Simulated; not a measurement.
# MgZn, PBE: a self-consistent calculation at fixed positions

Program: an electronic-structure code (development build), plane waves with its own PAW datasets. The cell is a known structure type with other elements put in, then strained and with its atoms displaced. It was generated, and needn't be a real material.

## Input

Lengths are in Å, energies in eV and positions fractional. Keys for the starting density, mixing and convergence are left out.

```yaml
crystal:
  lattice:
    - [3.066278, 0.016477, 0.001746]
    - [0.016477, 2.998886, -0.006306]
    - [0.001746, -0.006306, 3.004284]
  atoms:
    - { symbol: Mg, position: [0.519057, 0.465361, 0.534528] }
    - { symbol: Zn, position: [0.001609, 0.019837, 0.038583] }
kpoints:
  mp_grid: { grid: [6, 6, 6], shift: [0.5, 0.0, 0.0] }
magnetization:
  spin_polarized: false
scf:
  occupations: { method: fermi_dirac }
  lower_state_search: "off"
hamiltonian:
  pseudopotentials: { kind: paw }
  xc: pbe
basis:
  ecutwfc: 420
```

## Result

- Free energy: -5242.4221 eV per cell, -2621.2111 eV per atom (its zero depends on the PAW datasets)
- Energy extrapolated to zero smearing: -5242.4143 eV per cell
- Valence electrons: 22
- k-points at the start of the run: 108
- Spin: not polarised

Electrons near each atom are the smooth valence density's integral over a sphere (radii in Å: Mg 1.40, Zn 1.40). The spheres may overlap, only waves up to 11 Å⁻¹ are summed, and the values aren't ionic charges.

| Atom | Electrons |
|---|---|
| Mg 1 | 9.44 |
| Zn 2 | 11.58 |

Long-wave Fourier components of the smooth valence density, as the integral over the cell of the density times exp(-iG·r), in electrons:

| h k l | d, Å | Re | Im |
|---|---|---|---|
| 1 0 0 | 3.066 | 1.40 | 0.78 |
| 0 0 1 | 3.004 | 1.25 | -0.50 |
| 0 1 0 | 2.999 | 1.44 | -2.61 |
| 1 1 0 | 2.156 | 12.6 | -0.32 |
| 1 0 1 | 2.147 | 12.1 | -3.64 |
| 1 0 -1 | 2.145 | 12.4 | 2.12 |
| 1 -1 0 | 2.132 | 12.2 | -1.20 |
| 0 1 -1 | 2.127 | 12.0 | 3.27 |
| 0 1 1 | 2.118 | 12.1 | -2.37 |
| 1 1 -1 | 1.753 | 0.57 | -1.03 |
| 1 1 1 | 1.750 | -0.01 | -1.44 |
| 1 -1 1 | 1.742 | 1.07 | 2.05 |
| 1 -1 -1 | 1.736 | 0.02 | 2.57 |
| 2 0 0 | 1.533 | 9.47 | -1.21 |

This state isn't known to be the ground state.
